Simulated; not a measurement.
# IrSiAu2S4, r2SCAN +U: a self-consistent calculation at fixed positions

Program: an electronic-structure code (development build), plane waves with its own PAW datasets. The cell is a known structure type with other elements put in, then strained and with its atoms displaced. It was generated, and needn't be a real material.

## Input

Lengths are in Å, energies in eV and positions fractional. Keys for the starting density, mixing and convergence are left out.

```yaml
crystal:
  lattice:
    - [0.00338, 5.401762, -0.016702]
    - [5.405694, 0.00338, -0.002506]
    - [2.706992, 2.718935, -5.314777]
  atoms:
    - { symbol: Ir, position: [0.950442, 0.003366, 0.022276] }
    - { symbol: Si, position: [0.525606, 0.546365, 0.963207] }
    - { symbol: Au, position: [0.741765, 0.284773, 0.483957] }
    - { symbol: Au, position: [0.214559, 0.758308, 0.530176] }
    - { symbol: S, position: [0.403323, 0.372938, 0.736118] }
    - { symbol: S, position: [0.606923, 0.150553, 0.269023] }
    - { symbol: S, position: [0.850102, 0.78412, 0.769454] }
    - { symbol: S, position: [0.053308, 0.642922, 0.242229] }
kpoints:
  mp_grid: { grid: [4, 4, 4], shift: [0.5, 0.0, 0.5] }
magnetization:
  spin_polarized: true
scf:
  occupations: { method: fermi_dirac }
hamiltonian:
  pseudopotentials: { kind: paw }
  xc: r2scan
  hubbard:
    projectors: all-electron-ortho-atomic
    sites: [{ species: Ir, l: d, u_eff: 1.69 }]
    double_counting: amf
basis:
  ecutwfc: 500
```

## Result

- Free energy: -42532.3816 eV per cell, -5316.5477 eV per atom (its zero depends on the PAW datasets)
- Energy extrapolated to zero smearing: -42532.3243 eV per cell
- Valence electrons: 83
- k-points at the start of the run: 32
- Spin: collinear
- Total spin moment of the cell: about 0.1 μB

Electrons near each atom are the smooth valence density's integral over a sphere (radii in Å: Ir 1.40, Si 1.40, Au 1.40, S 1.32). The spheres may overlap, only waves up to 11 Å⁻¹ are summed, and the values aren't ionic charges. The spin moments are the program's own, from other spheres that don't overlap.

| Atom | Electrons | Spin moment, μB |
|---|---|---|
| Ir 1 | 16.08 | 0.05 |
| Si 2 | 4.02 | 0.00 |
| Au 3 | 18.60 | 0.01 |
| Au 4 | 18.31 | 0.00 |
| S 5 | 5.75 | 0.02 |
| S 6 | 5.76 | 0.01 |
| S 7 | 6.43 | -0.01 |
| S 8 | 5.95 | -0.01 |

Eigenvalues of the Hubbard occupation matrices (spin up; spin down):

- Ir 1 5d: 0.51 0.79 0.88 0.93 0.94; 0.48 0.72 0.90 0.93 0.94

Long-wave Fourier components of the smooth valence density, as its integral over the cell times exp(-iG·r), in electrons:

| h k l | d, Å | Re | Im |
|---|---|---|---|
| 0 0 1 | 5.305 | -15.3 | -0.01 |
| 1 0 1 | 4.826 | 14.3 | 0.84 |
| 0 1 1 | 4.818 | 7.89 | -2.29 |
| 0 1 0 | 4.815 | 6.58 | 1.83 |
| 1 0 0 | 4.802 | 13.0 | 7.16 |
| 1 1 1 | 3.823 | -13.9 | 1.51 |
| 1 -1 0 | 3.819 | -13.3 | -8.38 |
| 1 1 2 | 3.109 | 36.8 | -12.4 |
| 1 -1 1 | 3.105 | 34.1 | 17.8 |
| 1 1 0 | 3.094 | 32.1 | 12.5 |
| 1 -1 -1 | 3.094 | 33.6 | 1.89 |
| 1 0 2 | 2.967 | 3.11 | -1.63 |
| 0 1 2 | 2.961 | 14.1 | -3.85 |
| 0 1 -1 | 2.958 | 15.0 | 3.23 |

This state isn't known to be the ground state.
